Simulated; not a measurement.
# O6WSr2Mn, PBE: a self-consistent calculation at fixed positions

Program: an electronic-structure code (development build), plane waves with its own PAW datasets. The cell is a known structure type with other elements put in, at an estimated volume. It was generated, and needn't be a real material.

## Input

Lengths are in Å, energies in eV and positions fractional. Keys for the starting density, mixing and convergence are left out.

```yaml
crystal:
  lattice:
    - [0.0, 5.62552537, 0.0]
    - [5.62552537, 0.0, 0.0]
    - [2.81276269, 2.81276269, -4.00526788]
  atoms:
    - { symbol: O, position: [0.227, 0.289, 0.0] }
    - { symbol: O, position: [0.289, 0.773, 0.0] }
    - { symbol: O, position: [0.773, 0.711, 0.0] }
    - { symbol: O, position: [0.711, 0.227, 0.0] }
    - { symbol: O, position: [0.255, 0.255, 0.49] }
    - { symbol: O, position: [0.745, 0.745, 0.51] }
    - { symbol: W, position: [0.5, 0.5, 0.0] }
    - { symbol: Sr, position: [0.75, 0.25, 0.5] }
    - { symbol: Sr, position: [0.25, 0.75, 0.5] }
    - { symbol: Mn, position: [0.0, 0.0, 0.0] }
kpoints:
  mp_grid: { grid: [4, 4, 5], shift: [0.0, 0.0, 0.0] }
magnetization:
  spin_polarized: false
scf:
  occupations: { method: fermi_dirac }
hamiltonian:
  pseudopotentials: { kind: paw }
  xc: pbe
basis:
  ecutwfc: 420
```

## Result

- Free energy: -24785.3717 eV per cell, -2478.5372 eV per atom (its zero depends on the PAW datasets)
- Energy extrapolated to zero smearing: -24785.2753 eV per cell
- Valence electrons: 85
- k-points at the start of the run: 42
- Spin: not polarised

Electrons near each atom are the smooth valence density's integral over a sphere (radii in Å: O 0.95, W 1.40, Sr 1.40, Mn 1.40). The spheres may overlap, only waves up to 11 Å⁻¹ are summed, and the values aren't ionic charges.

| Atom | Electrons |
|---|---|
| O 1 | 5.73 |
| O 2 | 5.73 |
| O 3 | 5.73 |
| O 4 | 5.73 |
| O 5 | 5.72 |
| O 6 | 5.72 |
| W 7 | 13.35 |
| Sr 8 | 8.03 |
| Sr 9 | 8.03 |
| Mn 10 | 14.78 |

Long-wave Fourier components of the smooth valence density, as the integral over the cell of the density times exp(-iG·r), in electrons:

| h k l | d, Å | Re | Im |
|---|---|---|---|
| 0 1 0 | 4.604 | 1.00 | 0.00 |
| 0 1 1 | 4.604 | 1.00 | 0.00 |
| 1 0 0 | 4.604 | 1.00 | 0.00 |
| 1 0 1 | 4.604 | 1.00 | 0.00 |
| 0 0 1 | 4.005 | 19.2 | 0.00 |
| 1 1 1 | 3.978 | 18.4 | 0.00 |
| 1 -1 0 | 3.978 | 18.4 | 0.00 |
| 1 1 2 | 2.822 | 15.9 | 0.00 |
| 1 1 0 | 2.822 | 15.9 | 0.00 |
| 1 -1 1 | 2.822 | 15.9 | 0.00 |
| 1 -1 -1 | 2.822 | 15.9 | 0.00 |
| 0 2 1 | 2.813 | 17.9 | 0.00 |
| 2 0 1 | 2.813 | 17.9 | 0.00 |
| 0 1 2 | 2.412 | 3.47 | 0.00 |

This state isn't known to be the ground state. Spin polarisation was switched off, and a magnetic state may lie much lower.
